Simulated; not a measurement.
# NaBr6YCs2Cl, r2SCAN: a self-consistent calculation at fixed positions

Program: an electronic-structure code (development build), plane waves with its own PAW datasets. The cell is a crystal's, with a point defect. It was generated, and needn't be a real material.

## Input

Lengths are in Å, energies in eV and positions fractional. Keys for the starting density, mixing and convergence are left out.

```yaml
crystal:
  lattice:
    - [-0.169045, 5.795245, 5.784187]
    - [5.663586, -0.181359, 5.796501]
    - [5.684272, 5.828246, -0.202046]
  atoms:
    - { symbol: Na, position: [0.489677, 0.486723, 0.496909] }
    - { symbol: Br, position: [0.75118, 0.24852, 0.255314] }
    - { symbol: Br, position: [0.255804, 0.748757, 0.211608] }
    - { symbol: Br, position: [0.227321, 0.748206, 0.770952] }
    - { symbol: Br, position: [0.728205, 0.28057, 0.743472] }
    - { symbol: Br, position: [0.257361, 0.2201, 0.777958] }
    - { symbol: Br, position: [0.766144, 0.75247, 0.247235] }
    - { symbol: "Y", position: [0.992293, 0.002591, 0.988265] }
    - { symbol: Cs, position: [0.243168, 0.270771, 0.245387] }
    - { symbol: Cs, position: [0.730667, 0.725446, 0.783726] }
    - { symbol: Cl, position: [0.202736, 0.749853, 0.509189] }
kpoints:
  mp_grid: { grid: [3, 3, 3], shift: [0.0, 0.5, 0.5] }
magnetization:
  spin_polarized: false
scf:
  occupations: { method: fermi_dirac }
  lower_state_search: "off"
hamiltonian:
  pseudopotentials: { kind: paw }
  xc: r2scan
basis:
  ecutwfc: 500
```

## Result

- Free energy: -34578.2076 eV per cell, -3143.4734 eV per atom (its zero depends on the PAW datasets)
- Energy extrapolated to zero smearing: -34578.1701 eV per cell
- Valence electrons: 87
- k-points at the start of the run: 14
- Spin: not polarised

Electrons near each atom are the smooth valence density's integral over a sphere (radii in Å: Na 1.40, Br 1.40, Y 1.40, Cs 1.40, Cl 1.28). The spheres may overlap, only waves up to 11 Å⁻¹ are summed, and the values aren't ionic charges.

| Atom | Electrons |
|---|---|
| Na 1 | 8.41 |
| Br 2 | 6.12 |
| Br 3 | 6.25 |
| Br 4 | 6.29 |
| Br 5 | 6.10 |
| Br 6 | 6.12 |
| Br 7 | 6.11 |
| Y 8 | 8.71 |
| Cs 9 | 6.66 |
| Cs 10 | 6.67 |
| Cl 11 | 6.50 |

Long-wave Fourier components of the smooth valence density, as its integral over the cell times exp(-iG·r), in electrons:

| h k l | d, Å | Re | Im |
|---|---|---|---|
| 0 0 1 | 6.849 | -0.71 | 0.72 |
| 0 1 0 | 6.816 | -1.16 | 5.37 |
| 1 0 0 | 6.803 | 2.22 | -5.86 |
| 1 1 1 | 6.542 | -2.83 | -1.80 |
| 1 0 1 | 5.898 | 13.6 | 3.36 |
| 1 1 0 | 5.886 | 20.7 | 2.24 |
| 0 1 1 | 5.755 | 14.4 | -2.01 |
| 0 1 -1 | 4.245 | 15.4 | -2.55 |
| 1 0 -1 | 4.185 | 13.0 | 4.17 |
| 1 -1 0 | 4.174 | 10.3 | -3.69 |
| 2 1 1 | 4.091 | 12.1 | 8.11 |
| 1 1 2 | 4.066 | 19.8 | 0.10 |
| 1 2 1 | 4.048 | 15.3 | -2.16 |
| 1 1 -1 | 3.604 | -7.40 | -3.27 |

This state isn't known to be the ground state.
